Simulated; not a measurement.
# Tl4V2O7, a composed functional: a self-consistent calculation at fixed positions

Program: an electronic-structure code (development build), plane waves with its own PAW datasets. The cell matches entry 1546430 of the Crystallography Open Database, at 0.992 times its volume per atom.

## Input

Lengths are in Å, energies in eV and positions fractional. Keys for the starting density, mixing and convergence are left out.

```yaml
crystal:
  lattice:
    - [5.9229367, 0.0, 0.0]
    - [-2.96146835, 5.12941198, 0.0]
    - [0.0, 0.0, 7.7115463]
  atoms:
    - { symbol: Tl, position: [0.33333, 0.66667, 0.5837] }
    - { symbol: Tl, position: [0.66667, 0.33333, 0.4163] }
    - { symbol: Tl, position: [0.33333, 0.66667, 0.0826] }
    - { symbol: Tl, position: [0.66667, 0.33333, 0.9174] }
    - { symbol: V, position: [0.0, 0.0, 0.2677] }
    - { symbol: V, position: [0.0, 0.0, 0.7323] }
    - { symbol: O, position: [0.0, 0.0, 0.5] }
    - { symbol: O, position: [0.1568, 0.8432, 0.7991] }
    - { symbol: O, position: [0.1568, 0.3136, 0.7991] }
    - { symbol: O, position: [0.6864, 0.8432, 0.7991] }
    - { symbol: O, position: [0.8432, 0.1568, 0.2009] }
    - { symbol: O, position: [0.3136, 0.1568, 0.2009] }
    - { symbol: O, position: [0.8432, 0.6864, 0.2009] }
kpoints:
  mp_grid: { grid: [4, 4, 3], shift: [0.0, 0.0, 0.5] }
magnetization:
  spin_polarized: false
scf:
  occupations: { method: fermi_dirac, width: 0.0242 }
  lower_state_search: "off"
hamiltonian:
  pseudopotentials: { kind: paw }
  xc:
    exchange: { pbe: { weight: 1.0, kappa: 0.75, mu: 0.1902 } }
    correlation: pbe
basis:
  ecutwfc: 420
```

## Result

- Free energy: -55338.6254 eV per cell, -4256.8173 eV per atom (its zero depends on the PAW datasets)
- Energy extrapolated to zero smearing: -55338.6254 eV per cell
- Valence electrons: 120
- k-points at the start of the run: 9
- Spin: not polarised

Electrons near each atom are the smooth valence density's integral over a sphere (radii in Å: Tl 1.40, V 1.40, O 0.95). The spheres may overlap, only waves up to 11 Å⁻¹ are summed, and the values aren't ionic charges.

| Atom | Electrons |
|---|---|
| Tl 1 | 11.18 |
| Tl 2 | 11.18 |
| Tl 3 | 11.11 |
| Tl 4 | 11.11 |
| V 5 | 14.83 |
| V 6 | 14.83 |
| O 7 | 5.75 |
| O 8 | 5.67 |
| O 9 | 5.67 |
| O 10 | 5.67 |
| O 11 | 5.67 |
| O 12 | 5.67 |
| O 13 | 5.67 |

Long-wave Fourier components of the smooth valence density, as its integral over the cell times exp(-iG·r), in electrons:

| h k l | d, Å | Re | Im |
|---|---|---|---|
| 0 0 1 | 7.712 | 2.27 | 0.00 |
| 0 1 0 | 5.129 | 14.5 | 0.00 |
| 1 0 0 | 5.129 | 14.5 | 0.00 |
| 1 -1 0 | 5.129 | 14.5 | 0.00 |
| 0 1 1 | 4.271 | -12.6 | 0.00 |
| 0 1 -1 | 4.271 | 2.30 | 0.00 |
| 1 0 1 | 4.271 | 2.30 | 0.00 |
| 1 0 -1 | 4.271 | -12.6 | 0.00 |
| 1 -1 1 | 4.271 | -12.6 | 0.00 |
| 1 -1 -1 | 4.271 | 2.30 | 0.00 |
| 0 0 2 | 3.856 | -21.0 | 0.00 |
| 0 1 2 | 3.082 | -6.91 | 0.00 |
| 0 1 -2 | 3.082 | -41.6 | 0.00 |
| 1 0 2 | 3.082 | -41.6 | 0.00 |

This state isn't known to be the ground state.
